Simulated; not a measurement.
# NCOH3, a composed functional: a self-consistent calculation at fixed positions

Program: an electronic-structure code (development build), plane waves with its own PAW datasets. The system is an isolated atom, molecule or cluster in a periodic box.

## Input

Lengths are in Å, energies in eV and positions fractional. Keys for the starting density, mixing and convergence are left out.

```yaml
crystal:
  lattice:
    - [10.014095, 0.0, 0.0]
    - [0.0, 10.36873, 0.0]
    - [0.0, 0.0, 10.517196]
  atoms:
    - { symbol: "N", position: [0.501381955, 0.40027264, 0.520423569] }
    - { symbol: C, position: [0.460036783, 0.531465216, 0.482228654] }
    - { symbol: O, position: [0.402282538, 0.550242319, 0.383038953] }
    - { symbol: H, position: [0.508892261, 0.39779732, 0.616961047] }
    - { symbol: H, position: [0.597717462, 0.38852354, 0.487039085] }
    - { symbol: H, position: [0.479173262, 0.61147646, 0.546570598] }
kpoints:
  mp_grid: { grid: [1, 1, 1], shift: [0.0, 0.0, 0.0] }
magnetization:
  spin_polarized: false
scf:
  occupations: { method: fermi_dirac }
  lower_state_search: "off"
hamiltonian:
  pseudopotentials: { kind: paw }
  xc: { exchange: rpbe, correlation: lda }
basis:
  ecutwfc: 420
```

## Result

- Free energy: -1276.2951 eV per cell, -212.7159 eV per atom (its zero depends on the PAW datasets)
- Energy extrapolated to zero smearing: -1276.2951 eV per cell
- Valence electrons: 18
- k-points at the start of the run: 1
- Spin: not polarised

Electrons near each atom are the smooth valence density's integral over a sphere (radii in Å: N 1.02, C 1.06, O 0.95, H 0.66). The spheres may overlap, only waves up to 11 Å⁻¹ are summed, and the values aren't ionic charges.

| Atom | Electrons |
|---|---|
| N 1 | 5.42 |
| C 2 | 5.16 |
| O 3 | 5.94 |
| H 4 | 0.97 |
| H 5 | 0.93 |
| H 6 | 0.90 |

Long-wave Fourier components of the smooth valence density, as its integral over the cell times exp(-iG·r), in electrons:

| h k l | d, Å | Re | Im |
|---|---|---|---|
| 0 0 1 | 10.517 | -15.4 | -3.14 |
| 0 1 0 | 10.369 | -15.4 | -0.84 |
| 1 0 0 | 10.014 | -15.9 | -4.02 |
| 0 1 1 | 7.384 | 14.9 | 4.26 |
| 0 1 -1 | 7.384 | 11.3 | -1.91 |
| 1 0 1 | 7.252 | 11.4 | 5.27 |
| 1 0 -1 | 7.252 | 16.2 | 0.71 |
| 1 1 0 | 7.203 | 15.1 | 4.83 |
| 1 -1 0 | 7.203 | 11.9 | 2.67 |
| 1 1 1 | 5.943 | -12.2 | -7.09 |
| 1 1 -1 | 5.943 | -13.6 | -1.14 |
| 1 -1 1 | 5.943 | -6.67 | -3.09 |
| 1 -1 -1 | 5.943 | -14.1 | 0.11 |
| 0 0 2 | 5.259 | 9.50 | 3.99 |

This state isn't known to be the ground state.
